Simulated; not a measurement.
# O12Ba4Sb2Bi2, a composed functional: a self-consistent calculation at fixed positions

Program: an electronic-structure code (development build), plane waves with its own PAW datasets. The cell is a slab in vacuum. It was generated, and needn't be a real material.

## Input

Lengths are in Å, energies in eV and positions fractional. Keys for the starting density, mixing and convergence are left out.

```yaml
crystal:
  lattice:
    - [6.147316, 0.0, 0.0]
    - [-2.824547, -10.085325, 0.0]
    - [0.0, 0.0, 21.81039597]
  atoms:
    - { symbol: O, position: [0.405487, 0.444077, 0.45311433] }
    - { symbol: O, position: [0.672419, 0.962225, 0.57037589] }
    - { symbol: O, position: [0.895837, 0.967314, 0.45144993] }
    - { symbol: O, position: [0.21591, 0.523049, 0.56318377] }
    - { symbol: O, position: [0.33517, 0.151747, 0.38972241] }
    - { symbol: O, position: [0.649131, 0.742877, 0.50504826] }
    - { symbol: O, position: [0.813703, 0.193867, 0.39692668] }
    - { symbol: O, position: [0.08561, 0.753563, 0.50642432] }
    - { symbol: O, position: [0.849935, 0.763183, 0.61027759] }
    - { symbol: O, position: [0.576611, 0.232979, 0.51022448] }
    - { symbol: O, position: [0.859076, 0.433571, 0.45373716] }
    - { symbol: O, position: [0.1446, 0.966934, 0.577159] }
    - { symbol: Ba, position: [0.434382, 0.927084, 0.46600426] }
    - { symbol: Ba, position: [0.738447, 0.473295, 0.56573098] }
    - { symbol: Ba, position: [0.819286, 0.691377, 0.39394292] }
    - { symbol: Ba, position: [0.047755, 0.24238, 0.51430001] }
    - { symbol: Sb, position: [0.582487, 0.313341, 0.41272343] }
    - { symbol: Sb, position: [0.851466, 0.854748, 0.53989522] }
    - { symbol: Bi, position: [0.273645, 0.592158, 0.49463993] }
    - { symbol: Bi, position: [0.557976, 0.126628, 0.602329] }
kpoints:
  mp_grid: { grid: [3, 2, 1], shift: [0.5, 0.0, 0.0] }
magnetization:
  spin_polarized: false
scf:
  occupations: { method: cold, width: 0.2721 }
  lower_state_search: "off"
hamiltonian:
  pseudopotentials: { kind: paw }
  xc: { exchange: r2scan, correlation: pbe }
efield:
  axis: 3
  dipole_correction: true
  amplitude: -0.115
basis:
  ecutwfc: 500
```

## Result

- Free energy: -68486.2213 eV per cell, -3424.3111 eV per atom (its zero depends on the PAW datasets)
- Energy extrapolated to zero smearing: -68486.2753 eV per cell
- Valence electrons: 172
- k-points at the start of the run: 4
- Spin: not polarised

Electrons near each atom are the smooth valence density's integral over a sphere (radii in Å: O 0.95, Ba 1.40, Sb 1.40, Bi 1.40). The spheres may overlap, only waves up to 11 Å⁻¹ are summed, and the values aren't ionic charges.

| Atom | Electrons |
|---|---|
| O 1 | 5.68 |
| O 2 | 5.78 |
| O 3 | 5.53 |
| O 4 | 6.02 |
| O 5 | 5.52 |
| O 6 | 6.03 |
| O 7 | 5.44 |
| O 8 | 5.70 |
| O 9 | 5.72 |
| O 10 | 5.62 |
| O 11 | 5.67 |
| O 12 | 5.53 |
| Ba 13 | 7.38 |
| Ba 14 | 7.34 |
| Ba 15 | 7.29 |
| Ba 16 | 7.31 |
| Sb 17 | 13.15 |
| Sb 18 | 14.86 |
| Bi 19 | 13.73 |
| Bi 20 | 12.66 |

Long-wave Fourier components of the smooth valence density, as its integral over the cell times exp(-iG·r), in electrons:

| h k l | d, Å | Re | Im |
|---|---|---|---|
| 0 0 1 | 21.810 | -155 | 0.73 |
| 0 0 2 | 10.905 | 110 | -2.14 |
| 0 1 0 | 10.085 | 5.21 | -0.73 |
| 0 1 1 | 9.154 | -12.7 | 7.15 |
| 0 1 -1 | 9.154 | 6.78 | -11.0 |
| 0 1 2 | 7.404 | 13.9 | -6.37 |
| 0 1 -2 | 7.404 | -19.1 | 23.7 |
| 0 0 3 | 7.270 | -55.4 | 4.24 |
| 1 0 0 | 5.920 | -8.75 | 25.9 |
| 0 1 3 | 5.897 | -9.52 | -0.26 |
| 0 1 -3 | 5.897 | 27.1 | -32.7 |
| 1 -1 0 | 5.839 | 0.95 | -15.0 |
| 1 0 1 | 5.713 | 5.37 | -17.9 |
| 1 0 -1 | 5.713 | 7.80 | -24.1 |

This state isn't known to be the ground state.
